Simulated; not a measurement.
# AgZn5, PBE: a self-consistent calculation at fixed positions

Program: an electronic-structure code (development build), plane waves with its own PAW datasets. The cell is a known structure type with other elements put in, then strained and with its atoms displaced. It was generated, and needn't be a real material.

## Input

Lengths are in Å, energies in eV and positions fractional. Keys for the starting density, mixing and convergence are left out.

```yaml
crystal:
  lattice:
    - [2.636104, 4.499576, 0.035947]
    - [-2.606861, 4.482693, 0.04709]
    - [-0.008749, 0.037642, 4.111421]
  atoms:
    - { symbol: Ag, position: [0.004249, 0.022218, 0.983021] }
    - { symbol: Zn, position: [0.490777, 0.520469, 0.55812] }
    - { symbol: Zn, position: [0.496723, 0.978872, 0.512345] }
    - { symbol: Zn, position: [0.96331, 0.504464, 0.481848] }
    - { symbol: Zn, position: [0.33858, 0.387257, 0.957711] }
    - { symbol: Zn, position: [0.64066, 0.67827, 0.038948] }
kpoints:
  mp_grid: { grid: [4, 4, 5], shift: [0.0, 0.0, 0.5] }
magnetization:
  spin_polarized: false
scf:
  occupations: { method: fermi_dirac }
  lower_state_search: "off"
hamiltonian:
  pseudopotentials: { kind: paw }
  xc: pbe
basis:
  ecutwfc: 420
```

## Result

- Free energy: -24183.9893 eV per cell, -4030.6649 eV per atom (its zero depends on the PAW datasets)
- Energy extrapolated to zero smearing: -24183.9560 eV per cell
- Valence electrons: 79
- k-points at the start of the run: 42
- Spin: not polarised

Electrons near each atom are the smooth valence density's integral over a sphere (radii in Å: Ag 1.40, Zn 1.40). The spheres may overlap, only waves up to 11 Å⁻¹ are summed, and the values aren't ionic charges.

| Atom | Electrons |
|---|---|
| Ag 1 | 17.88 |
| Zn 2 | 11.77 |
| Zn 3 | 11.43 |
| Zn 4 | 11.40 |
| Zn 5 | 11.55 |
| Zn 6 | 11.57 |

Long-wave Fourier components of the smooth valence density, as its integral over the cell times exp(-iG·r), in electrons:

| h k l | d, Å | Re | Im |
|---|---|---|---|
| 1 0 0 | 4.541 | -6.32 | 0.34 |
| 0 1 0 | 4.515 | -6.54 | 3.25 |
| 1 1 0 | 4.490 | -0.01 | -6.06 |
| 0 0 1 | 4.111 | 5.39 | 4.95 |
| 1 1 1 | 3.060 | 12.8 | 7.31 |
| 0 1 1 | 3.059 | 13.8 | -2.93 |
| 1 0 1 | 3.056 | 15.3 | -5.41 |
| 1 0 -1 | 3.039 | 7.31 | 0.95 |
| 0 1 -1 | 3.020 | 7.54 | -1.19 |
| 1 1 -1 | 3.005 | 20.1 | -3.12 |
| 1 -1 0 | 2.621 | 18.7 | 5.76 |
| 2 1 0 | 2.607 | 18.5 | -5.10 |
| 1 2 0 | 2.592 | 16.9 | -7.62 |
| 2 0 0 | 2.270 | 25.5 | 3.11 |

This state isn't known to be the ground state.
